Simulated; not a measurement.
# Ce12Ru4, PBE: a self-consistent calculation at fixed positions

Program: an electronic-structure code (development build), plane waves with its own PAW datasets. The cell is strained, with displaced atoms. It was generated, and needn't be a real material.

## Input

Lengths are in Å, energies in eV and positions fractional. Keys for the starting density, mixing and convergence are left out.

```yaml
crystal:
  lattice:
    - [7.31335515, 0.02759682, -0.01562294]
    - [0.03758457, 9.92632213, 0.08519482]
    - [-0.01384751, 0.05544617, 6.42801966]
  atoms:
    - { symbol: Ce, position: [0.17381348, 0.05806344, 0.68160294] }
    - { symbol: Ce, position: [0.32616783, 0.92802349, 0.15296154] }
    - { symbol: Ce, position: [0.66197314, 0.42812941, 0.82455627] }
    - { symbol: Ce, position: [0.82543766, 0.56297543, 0.34188184] }
    - { symbol: Ce, position: [0.84001645, 0.92793236, 0.33899079] }
    - { symbol: Ce, position: [0.66981374, 0.07452729, 0.83824038] }
    - { symbol: Ce, position: [0.31991904, 0.57428809, 0.17197337] }
    - { symbol: Ce, position: [0.17127794, 0.43068617, 0.67075665] }
    - { symbol: Ce, position: [0.05906863, 0.26482718, 0.14559651] }
    - { symbol: Ce, position: [0.43302967, 0.73855587, 0.66184796] }
    - { symbol: Ce, position: [0.54926643, 0.24661573, 0.34490123] }
    - { symbol: Ce, position: [0.95909054, 0.73918378, 0.85837498] }
    - { symbol: Ru, position: [0.3767366, 0.2541205, 0.97072895] }
    - { symbol: Ru, position: [0.11994998, 0.74558573, 0.44499844] }
    - { symbol: Ru, position: [0.88210993, 0.25539746, 0.54411404] }
    - { symbol: Ru, position: [0.63753539, 0.74791338, 0.04932201] }
kpoints:
  mp_grid: { grid: [3, 2, 3], shift: [0.5, 0.0, 0.0] }
magnetization:
  spin_polarized: false
scf:
  occupations: { method: gaussian, width: 0.1018 }
  lower_state_search: "off"
hamiltonian:
  pseudopotentials: { kind: paw }
  xc: pbe
basis:
  ecutwfc: 420
```

## Result

- Free energy: -102423.6142 eV per cell, -6401.4759 eV per atom (its zero depends on the PAW datasets)
- Energy extrapolated to zero smearing: -102423.4384 eV per cell
- Valence electrons: 208
- k-points at the start of the run: 10
- Spin: not polarised

Electrons near each atom are the smooth valence density's integral over a sphere (radii in Å: Ce 1.40, Ru 1.40). The spheres may overlap, only waves up to 11 Å⁻¹ are summed, and the values aren't ionic charges.

| Atom | Electrons |
|---|---|
| Ce 1 | 9.35 |
| Ce 2 | 9.37 |
| Ce 3 | 9.39 |
| Ce 4 | 9.39 |
| Ce 5 | 9.38 |
| Ce 6 | 9.36 |
| Ce 7 | 9.40 |
| Ce 8 | 9.40 |
| Ce 9 | 9.47 |
| Ce 10 | 9.44 |
| Ce 11 | 9.45 |
| Ce 12 | 9.44 |
| Ru 13 | 15.31 |
| Ru 14 | 15.27 |
| Ru 15 | 15.18 |
| Ru 16 | 15.19 |

Long-wave Fourier components of the smooth valence density, as its integral over the cell times exp(-iG·r), in electrons:

| h k l | d, Å | Re | Im |
|---|---|---|---|
| 0 1 0 | 9.925 | -3.82 | 0.49 |
| 1 0 0 | 7.313 | 2.21 | -2.40 |
| 0 0 1 | 6.427 | 2.44 | -1.25 |
| 1 1 0 | 5.909 | 0.35 | 2.36 |
| 1 -1 0 | 5.866 | -1.59 | -2.51 |
| 0 1 1 | 5.438 | 13.8 | -0.08 |
| 0 1 -1 | 5.353 | -10.5 | -0.27 |
| 0 2 0 | 4.963 | -43.4 | 0.52 |
| 1 0 -1 | 4.838 | -33.7 | -1.08 |
| 1 0 1 | 4.817 | -33.1 | -2.14 |
| 1 1 1 | 4.365 | -26.7 | 3.75 |
| 1 -1 -1 | 4.363 | 29.0 | 0.26 |
| 1 1 -1 | 4.335 | -31.7 | -1.70 |
| 1 -1 1 | 4.304 | 27.2 | -1.95 |

This state isn't known to be the ground state.
